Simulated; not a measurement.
# Er4Ir8, PBE: a self-consistent calculation at fixed positions

Program: an electronic-structure code (development build), plane waves with its own PAW datasets. The cell matches entry 1524289 of the Crystallography Open Database, at 0.972 times its volume per atom.

## Input

Lengths are in Å, energies in eV and positions fractional. Keys for the starting density, mixing and convergence are left out.

```yaml
crystal:
  lattice:
    - [0.0, 7.4012538, 7.4012538]
    - [3.7006269, 0.0, 3.7006269]
    - [3.7006269, 3.7006269, 0.0]
  atoms:
    - { symbol: Er, position: [0.0, 0.0, 0.0] }
    - { symbol: Er, position: [0.5, 0.0, 0.0] }
    - { symbol: Er, position: [0.125, 0.25, 0.25] }
    - { symbol: Er, position: [0.625, 0.25, 0.25] }
    - { symbol: Ir, position: [0.3125, 0.625, 0.625] }
    - { symbol: Ir, position: [0.8125, 0.625, 0.625] }
    - { symbol: Ir, position: [0.0625, 0.625, 0.625] }
    - { symbol: Ir, position: [0.5625, 0.625, 0.625] }
    - { symbol: Ir, position: [0.3125, 0.625, 0.125] }
    - { symbol: Ir, position: [0.8125, 0.625, 0.125] }
    - { symbol: Ir, position: [0.3125, 0.125, 0.625] }
    - { symbol: Ir, position: [0.8125, 0.125, 0.625] }
kpoints:
  mp_grid: { grid: [2, 4, 4], shift: [0.5, 0.0, 0.0] }
magnetization:
  spin_polarized: true
scf:
  occupations: { method: fermi_dirac, width: 0.0182 }
hamiltonian:
  pseudopotentials: { kind: paw }
  xc: pbe
basis:
  ecutwfc: 420
```

## Result

- Free energy: -143839.4019 eV per cell, -11986.6168 eV per atom (its zero depends on the PAW datasets)
- Energy extrapolated to zero smearing: -143839.3901 eV per cell
- Valence electrons: 224
- k-points at the start of the run: 16 (the crystal's symmetry wasn't imposed)
- Spin: collinear

Electrons near each atom are the smooth valence density's integral over a sphere (radii in Å: Er 1.40, Ir 1.40). The spheres may overlap, only waves up to 11 Å⁻¹ are summed, and the values aren't ionic charges. The spin moments are the program's own, from other spheres that don't overlap.

| Atom | Electrons | Spin moment, μB |
|---|---|---|
| Er 1 | 20.08 | 2.69 |
| Er 2 | 20.08 | 2.69 |
| Er 3 | 20.08 | 2.69 |
| Er 4 | 20.08 | 2.69 |
| Ir 5 | 16.29 | 0.10 |
| Ir 6 | 16.29 | 0.10 |
| Ir 7 | 16.30 | 0.08 |
| Ir 8 | 16.30 | 0.08 |
| Ir 9 | 16.29 | 0.10 |
| Ir 10 | 16.29 | 0.10 |
| Ir 11 | 16.29 | 0.10 |
| Ir 12 | 16.29 | 0.10 |

Long-wave Fourier components of the smooth valence density, as its integral over the cell times exp(-iG·r), in electrons:

| h k l | d, Å | Re | Im |
|---|---|---|---|
| 0 1 0 | 4.273 | -1.66 | 1.66 |
| 2 0 0 | 4.273 | -1.67 | 1.67 |
| 2 1 1 | 4.273 | -1.66 | -1.66 |
| 0 0 1 | 4.273 | -1.66 | 1.66 |
| 0 1 -1 | 2.617 | 52.1 | 0.00 |
| 2 0 -1 | 2.617 | 52.1 | 0.00 |
| 2 2 1 | 2.617 | 52.1 | 0.00 |
| 2 -1 0 | 2.617 | 52.1 | 0.00 |
| 4 1 1 | 2.617 | 52.1 | 0.00 |
| 2 1 2 | 2.617 | 52.1 | 0.00 |
| 2 2 0 | 2.232 | 42.2 | 42.2 |
| 4 1 0 | 2.232 | 42.2 | 42.2 |
| 0 2 1 | 2.232 | 42.2 | 42.2 |
| 2 1 -1 | 2.232 | 42.2 | -42.2 |

This state isn't known to be the ground state. An open f shell has many self-consistent states, and a run often ends in a higher one.
